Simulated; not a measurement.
# Pd2BrIn, PBE: a self-consistent calculation at fixed positions

Program: an electronic-structure code (development build), plane waves with its own PAW datasets. The cell is a known structure type with other elements put in, then strained and with its atoms displaced. It was generated, and needn't be a real material.

## Input

Lengths are in Å, energies in eV and positions fractional. Keys for the starting density, mixing and convergence are left out.

```yaml
crystal:
  lattice:
    - [0.012397, 3.480473, 3.491558]
    - [3.577327, -0.084166, 3.588121]
    - [3.476365, 3.476074, 0.016796]
  atoms:
    - { symbol: Pd, position: [0.239618, 0.263873, 0.2272] }
    - { symbol: Pd, position: [0.763079, 0.744596, 0.736938] }
    - { symbol: Br, position: [0.510654, 0.506778, 0.471344] }
    - { symbol: In, position: [0.99426, 0.997663, 0.993352] }
kpoints:
  mp_grid: { grid: [5, 4, 5], shift: [0.0, 0.5, 0.5] }
magnetization:
  spin_polarized: false
scf:
  occupations: { method: gaussian, width: 0.0359 }
  lower_state_search: "off"
hamiltonian:
  pseudopotentials: { kind: paw }
  xc: pbe
basis:
  ecutwfc: 420
```

## Result

- Free energy: -22326.7551 eV per cell, -5581.6888 eV per atom (its zero depends on the PAW datasets)
- Energy extrapolated to zero smearing: -22326.7551 eV per cell
- Valence electrons: 56
- k-points at the start of the run: 50
- Spin: not polarised

Electrons near each atom are the smooth valence density's integral over a sphere (radii in Å: Pd 1.40, Br 1.40, In 1.40). The spheres may overlap, only waves up to 11 Å⁻¹ are summed, and the values aren't ionic charges.

| Atom | Electrons |
|---|---|
| Pd 1 | 17.00 |
| Pd 2 | 17.00 |
| Br 3 | 5.95 |
| In 4 | 11.29 |

Long-wave Fourier components of the smooth valence density, as its integral over the cell times exp(-iG·r), in electrons:

| h k l | d, Å | Re | Im |
|---|---|---|---|
| 0 1 0 | 4.178 | 3.40 | 0.37 |
| 1 1 1 | 4.047 | 3.80 | 0.46 |
| 1 0 0 | 4.028 | 7.13 | 0.60 |
| 0 0 1 | 4.021 | 5.97 | -0.27 |
| 1 1 0 | 3.529 | -14.0 | 0.96 |
| 1 0 1 | 3.519 | -13.7 | -1.63 |
| 0 1 1 | 3.518 | -13.9 | -1.27 |
| 1 2 1 | 2.532 | 28.2 | 1.75 |
| 0 1 -1 | 2.520 | 27.8 | -3.34 |
| 1 -1 0 | 2.519 | 27.9 | 0.45 |
| 2 1 1 | 2.465 | 27.2 | 2.13 |
| 1 1 2 | 2.458 | 26.8 | 4.91 |
| 1 0 -1 | 2.453 | 27.1 | -2.80 |
| 1 2 0 | 2.164 | 4.96 | 0.47 |

This state isn't known to be the ground state.
